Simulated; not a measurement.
# NiSb, PBE with spin-orbit coupling: a self-consistent calculation at fixed positions

Program: an electronic-structure code (development build), plane waves with its own PAW datasets. The cell is a known structure type with other elements put in, at an estimated volume. It was generated, and needn't be a real material.

## Input

Lengths are in Å, energies in eV and positions fractional. Keys for the starting density, mixing and convergence are left out.

```yaml
crystal:
  lattice:
    - [0.0, 2.784804, 2.784804]
    - [2.784804, 0.0, 2.784804]
    - [2.784804, 2.784804, 0.0]
  atoms:
    - { symbol: Ni, position: [0.0, 0.0, 0.0], spin: 2, spin_axis: [0.70711, 0.70711, 0.0] }
    - { symbol: Sb, position: [0.5, 0.5, 0.5] }
kpoints:
  mp_grid: { grid: [6, 6, 6], shift: [0.0, 0.0, 0.0] }
magnetization:
  noncollinear: true
  spin_orbit: true
scf:
  occupations: { method: fermi_dirac }
hamiltonian:
  pseudopotentials: { kind: paw_fr }
  xc: pbe
basis:
  ecutwfc: 420
```

## Result

- Free energy: -12326.6412 eV per cell, -6163.3206 eV per atom (its zero depends on the PAW datasets)
- Energy extrapolated to zero smearing: -12326.6090 eV per cell
- Valence electrons: 33
- k-points at the start of the run: 46
- Spin: spinor wavefunctions, with every site's spin moment under 0.01 μB

Electrons near each atom are the smooth valence density's integral over a sphere (radii in Å: Ni 1.38, Sb 1.40). The spheres may overlap, only waves up to 11 Å⁻¹ are summed, and the values aren't ionic charges.

| Atom | Electrons |
|---|---|
| Ni 1 | 17.32 |
| Sb 2 | 12.96 |

Long-wave Fourier components of the smooth valence density, as its integral over the cell times exp(-iG·r), in electrons:

| h k l | d, Å | Re | Im |
|---|---|---|---|
| 0 0 1 | 3.216 | 4.71 | 0.00 |
| 0 1 0 | 3.216 | 4.71 | 0.00 |
| 1 0 0 | 3.216 | 4.71 | 0.00 |
| 1 1 1 | 3.216 | 4.71 | 0.00 |
| 0 1 1 | 2.785 | 21.3 | 0.00 |
| 1 0 1 | 2.785 | 21.3 | 0.00 |
| 1 1 0 | 2.785 | 21.3 | 0.00 |
| 0 1 -1 | 1.969 | 16.1 | 0.00 |
| 1 0 -1 | 1.969 | 16.1 | 0.00 |
| 1 1 2 | 1.969 | 16.1 | 0.00 |
| 1 2 1 | 1.969 | 16.1 | 0.00 |
| 1 -1 0 | 1.969 | 16.1 | 0.00 |
| 2 1 1 | 1.969 | 16.1 | 0.00 |
| 0 1 2 | 1.679 | 4.27 | 0.00 |

This state isn't known to be the ground state.
